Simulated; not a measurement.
# O12Co2Re2Sr4, PBE +U: a self-consistent calculation at fixed positions

Program: an electronic-structure code (development build), plane waves with its own PAW datasets. The cell matches entry 4031263 of the Crystallography Open Database, at 0.977 times its volume per atom.

## Input

Lengths are in Å, energies in eV and positions fractional. Keys for the starting density, mixing and convergence are left out.

```yaml
crystal:
  lattice:
    - [0.0, 5.51925387, 0.0]
    - [2.75962693, -2.75962693, 3.94446433]
    - [-5.51925387, 0.0, 7.88892867]
  atoms:
    - { symbol: O, position: [0.37305, 0.2897, 0.85515] }
    - { symbol: O, position: [0.87305, 0.2897, 0.35515] }
    - { symbol: O, position: [0.1756, 0.7718, 0.1141] }
    - { symbol: O, position: [0.6756, 0.7718, 0.6141] }
    - { symbol: O, position: [0.12695, 0.7103, 0.64485] }
    - { symbol: O, position: [0.62695, 0.7103, 0.14485] }
    - { symbol: O, position: [0.3244, 0.2282, 0.3859] }
    - { symbol: O, position: [0.8244, 0.2282, 0.8859] }
    - { symbol: Co, position: [0.0, 0.0, 0.0], spin: 3.0 }
    - { symbol: Co, position: [0.5, 0.0, 0.5], spin: 3.0 }
    - { symbol: Re, position: [0.25, 0.5, 0.25], spin: 2.0 }
    - { symbol: Re, position: [0.75, 0.5, 0.75], spin: 2.0 }
    - { symbol: Sr, position: [0.125, 0.25, 0.625] }
    - { symbol: Sr, position: [0.625, 0.25, 0.125] }
    - { symbol: Sr, position: [0.375, 0.75, 0.875] }
    - { symbol: Sr, position: [0.875, 0.75, 0.375] }
    - { symbol: O, position: [0.12875, 0.2575, 0.12875] }
    - { symbol: O, position: [0.62875, 0.2575, 0.62875] }
    - { symbol: O, position: [0.37125, 0.7425, 0.37125] }
    - { symbol: O, position: [0.87125, 0.7425, 0.87125] }
kpoints:
  mp_grid: { grid: [4, 4, 2], shift: [0.0, 0.0, 0.5] }
magnetization:
  spin_polarized: true
scf:
  occupations: { method: fermi_dirac }
hamiltonian:
  pseudopotentials: { kind: paw }
  xc: pbe
  hubbard:
    projectors: all-electron-ortho-atomic
    sites:
      - { species: Co, l: d, u_eff: 3.95 }
      - { species: Re, l: d, u_eff: 1.95 }
basis:
  ecutwfc: 420
```

## Result

- Free energy: -52978.7705 eV per cell, -2648.9385 eV per atom (its zero depends on the PAW datasets)
- Energy extrapolated to zero smearing: -52978.6924 eV per cell
- Valence electrons: 176
- k-points at the start of the run: 16
- Spin: collinear
- Total spin moment of the cell: about 4.0 μB

Electrons near each atom are the smooth valence density's integral over a sphere (radii in Å: O 0.95, Co 1.39, Re 1.40, Sr 1.40). The spheres may overlap, only waves up to 11 Å⁻¹ are summed, and the values aren't ionic charges. The spin moments are the program's own, from other spheres that don't overlap.

| Atom | Electrons | Spin moment, μB |
|---|---|---|
| O 1 | 5.78 | 0.02 |
| O 2 | 5.78 | 0.02 |
| O 3 | 5.78 | 0.02 |
| O 4 | 5.78 | 0.02 |
| O 5 | 5.78 | 0.02 |
| O 6 | 5.78 | 0.02 |
| O 7 | 5.78 | 0.02 |
| O 8 | 5.78 | 0.02 |
| Co 9 | 16.81 | 2.52 |
| Co 10 | 16.81 | 2.52 |
| Re 11 | 14.91 | -0.41 |
| Re 12 | 14.91 | -0.41 |
| Sr 13 | 8.06 | -0.01 |
| Sr 14 | 8.06 | -0.01 |
| Sr 15 | 8.06 | -0.01 |
| Sr 16 | 8.06 | -0.01 |
| O 17 | 5.76 | 0.02 |
| O 18 | 5.76 | 0.02 |
| O 19 | 5.76 | 0.02 |
| O 20 | 5.76 | 0.02 |

Long-wave Fourier components of the smooth valence density, as its integral over the cell times exp(-iG·r), in electrons:

| h k l | d, Å | Re | Im |
|---|---|---|---|
| 1 0 1 | 4.522 | 3.71 | 0.00 |
| 0 0 2 | 4.522 | 3.72 | 0.00 |
| 1 -1 -1 | 4.522 | 3.71 | 0.00 |
| 0 1 0 | 4.522 | 3.77 | 0.00 |
| 0 1 2 | 3.945 | 44.3 | 0.00 |
| 1 0 -1 | 3.903 | 42.7 | 0.00 |
| 1 -1 1 | 3.903 | 42.7 | 0.00 |
| 1 -1 -3 | 2.774 | 37.2 | 0.00 |
| 1 0 3 | 2.774 | 37.2 | 0.00 |
| 1 1 1 | 2.774 | 37.2 | 0.00 |
| 1 -2 -1 | 2.774 | 37.2 | 0.00 |
| 2 -1 0 | 2.760 | 40.9 | 0.00 |
| 0 1 -2 | 2.760 | 40.8 | 0.00 |
| 0 1 4 | 2.374 | 10.2 | 0.00 |

This state isn't known to be the ground state.
